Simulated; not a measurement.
# Rb2Cl6Cu2, r2SCAN: a self-consistent calculation at fixed positions

Program: an electronic-structure code (development build), plane waves with its own PAW datasets. The cell is a known structure type with other elements put in, at an estimated volume. It was generated, and needn't be a real material.

## Input

Lengths are in Å, energies in eV and positions fractional. Keys for the starting density, mixing and convergence are left out.

```yaml
crystal:
  lattice:
    - [7.026559, 0.0, 0.0]
    - [-3.51328, 6.085184, 0.0]
    - [0.0, 0.0, 5.964254]
  atoms:
    - { symbol: Rb, position: [0.3333, 0.6667, 0.75] }
    - { symbol: Rb, position: [0.6666, 0.3333, 0.25] }
    - { symbol: Cl, position: [0.164, 0.328, 0.25] }
    - { symbol: Cl, position: [0.836, 0.164, 0.75] }
    - { symbol: Cl, position: [0.672, 0.836, 0.25] }
    - { symbol: Cl, position: [0.836, 0.672, 0.75] }
    - { symbol: Cl, position: [0.164, 0.836, 0.25] }
    - { symbol: Cl, position: [0.328, 0.164, 0.75] }
    - { symbol: Cu, position: [0.0, 0.0, 0.0], spin: 1.0 }
    - { symbol: Cu, position: [0.0, 0.0, 0.5], spin: 1.0 }
kpoints:
  mp_grid: { grid: [3, 3, 3], shift: [0.0, 0.0, 0.0] }
magnetization:
  spin_polarized: true
scf:
  occupations: { method: fermi_dirac }
hamiltonian:
  pseudopotentials: { kind: paw }
  xc: r2scan
basis:
  ecutwfc: 500
```

## Result

- Free energy: -26332.9423 eV per cell, -2633.2942 eV per atom (its zero depends on the PAW datasets)
- Energy extrapolated to zero smearing: -26332.8480 eV per cell
- Valence electrons: 98
- k-points at the start of the run: 8
- Spin: collinear
- Total spin moment of the cell: about 2.0 μB

Electrons near each atom are the smooth valence density's integral over a sphere (radii in Å: Rb 1.40, Cl 1.28, Cu 1.40). The spheres may overlap, only waves up to 11 Å⁻¹ are summed, and the values aren't ionic charges. The spin moments are the program's own, from other spheres that don't overlap.

| Atom | Electrons | Spin moment, μB |
|---|---|---|
| Rb 1 | 7.47 | 0.00 |
| Rb 2 | 7.47 | 0.00 |
| Cl 3 | 6.22 | 0.13 |
| Cl 4 | 6.21 | 0.13 |
| Cl 5 | 6.21 | 0.13 |
| Cl 6 | 6.22 | 0.13 |
| Cl 7 | 6.21 | 0.13 |
| Cl 8 | 6.21 | 0.13 |
| Cu 9 | 18.20 | 0.57 |
| Cu 10 | 18.20 | 0.57 |

Long-wave Fourier components of the smooth valence density, as its integral over the cell times exp(-iG·r), in electrons:

| h k l | d, Å | Re | Im |
|---|---|---|---|
| 0 1 0 | 6.085 | 34.5 | 0.00 |
| 1 0 0 | 6.085 | 34.5 | 0.00 |
| 1 -1 0 | 6.085 | 34.5 | 0.00 |
| 0 1 1 | 4.260 | -1.77 | 0.00 |
| 0 1 -1 | 4.260 | 1.77 | 0.00 |
| 1 -1 1 | 4.260 | -1.77 | 0.00 |
| 1 -1 -1 | 4.260 | 1.77 | 0.00 |
| 1 0 1 | 4.260 | 1.77 | 0.00 |
| 1 0 -1 | 4.260 | -1.77 | 0.00 |
| 1 1 0 | 3.513 | 32.0 | 0.00 |
| 1 -2 0 | 3.513 | 32.0 | 0.00 |
| 2 -1 0 | 3.513 | 32.0 | 0.01 |
| 0 2 0 | 3.043 | 14.1 | 0.00 |
| 2 0 0 | 3.043 | 14.1 | 0.00 |

This state isn't known to be the ground state.
